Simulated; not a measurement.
# Pb4Sb2F6Cl4, PBEsol: a self-consistent calculation at fixed positions

Program: an electronic-structure code (development build), plane waves with its own PAW datasets. The cell is a known structure type with other elements put in, at an estimated volume. It was generated, and needn't be a real material.

## Input

Lengths are in Å, energies in eV and positions fractional. Keys for the starting density, mixing and convergence are left out.

```yaml
crystal:
  lattice:
    - [6.552548, 0.0, 0.0]
    - [0.0, 5.647867, 0.0]
    - [-0.114399, 0.0, 9.498976]
  atoms:
    - { symbol: Pb, position: [0.28878, 0.25, 0.44178] }
    - { symbol: Pb, position: [0.71122, 0.75, 0.55822] }
    - { symbol: Pb, position: [0.52952, 0.25, 0.8391] }
    - { symbol: Pb, position: [0.47048, 0.75, 0.1609] }
    - { symbol: Sb, position: [0.7734, 0.25, 0.3127] }
    - { symbol: Sb, position: [0.2266, 0.75, 0.6873] }
    - { symbol: F, position: [0.7415, 0.25, 0.121] }
    - { symbol: F, position: [0.2585, 0.75, 0.879] }
    - { symbol: F, position: [0.5955, 0.0144, 0.3519] }
    - { symbol: F, position: [0.4045, 0.5144, 0.6481] }
    - { symbol: F, position: [0.4045, 0.9856, 0.6481] }
    - { symbol: F, position: [0.5955, 0.4856, 0.3519] }
    - { symbol: Cl, position: [0.2403, 0.25, 0.0987] }
    - { symbol: Cl, position: [0.7597, 0.75, 0.9013] }
    - { symbol: Cl, position: [0.8862, 0.25, 0.6587] }
    - { symbol: Cl, position: [0.1138, 0.75, 0.3413] }
kpoints:
  mp_grid: { grid: [3, 3, 2], shift: [0.5, 0.5, 0.5] }
magnetization:
  spin_polarized: false
scf:
  occupations: { method: fermi_dirac }
  lower_state_search: "off"
hamiltonian:
  pseudopotentials: { kind: paw }
  xc: pbesol
basis:
  ecutwfc: 420
```

## Result

- Free energy: -68880.1502 eV per cell, -4305.0094 eV per atom (its zero depends on the PAW datasets)
- Energy extrapolated to zero smearing: -68880.0083 eV per cell
- Valence electrons: 156
- k-points at the start of the run: 6
- Spin: not polarised

Electrons near each atom are the smooth valence density's integral over a sphere (radii in Å: Pb 1.40, Sb 1.40, F 0.96, Cl 1.28). The spheres may overlap, only waves up to 11 Å⁻¹ are summed, and the values aren't ionic charges.

| Atom | Electrons |
|---|---|
| Pb 1 | 11.90 |
| Pb 2 | 11.90 |
| Pb 3 | 11.80 |
| Pb 4 | 11.80 |
| Sb 5 | 14.17 |
| Sb 6 | 14.17 |
| F 7 | 6.76 |
| F 8 | 6.76 |
| F 9 | 6.82 |
| F 10 | 6.82 |
| F 11 | 6.82 |
| F 12 | 6.82 |
| Cl 13 | 6.11 |
| Cl 14 | 6.11 |
| Cl 15 | 6.12 |
| Cl 16 | 6.12 |

Long-wave Fourier components of the smooth valence density, as its integral over the cell times exp(-iG·r), in electrons:

| h k l | d, Å | Re | Im |
|---|---|---|---|
| 0 0 1 | 9.499 | -23.9 | 0.00 |
| 1 0 0 | 6.552 | -37.5 | 0.00 |
| 1 0 -1 | 5.424 | -18.5 | 0.00 |
| 1 0 1 | 5.363 | 18.7 | 0.00 |
| 0 1 1 | 4.855 | -19.1 | 0.00 |
| 0 1 -1 | 4.855 | 19.1 | 0.00 |
| 0 0 2 | 4.750 | -17.0 | 0.00 |
| 1 1 0 | 4.278 | 16.3 | 0.00 |
| 1 -1 0 | 4.278 | -16.3 | 0.00 |
| 1 1 -1 | 3.912 | 17.0 | 0.00 |
| 1 -1 -1 | 3.912 | -17.0 | 0.00 |
| 1 1 1 | 3.889 | -1.58 | 0.00 |
| 1 -1 1 | 3.889 | 1.58 | 0.00 |
| 1 0 -2 | 3.868 | 15.1 | 0.00 |

This state isn't known to be the ground state.
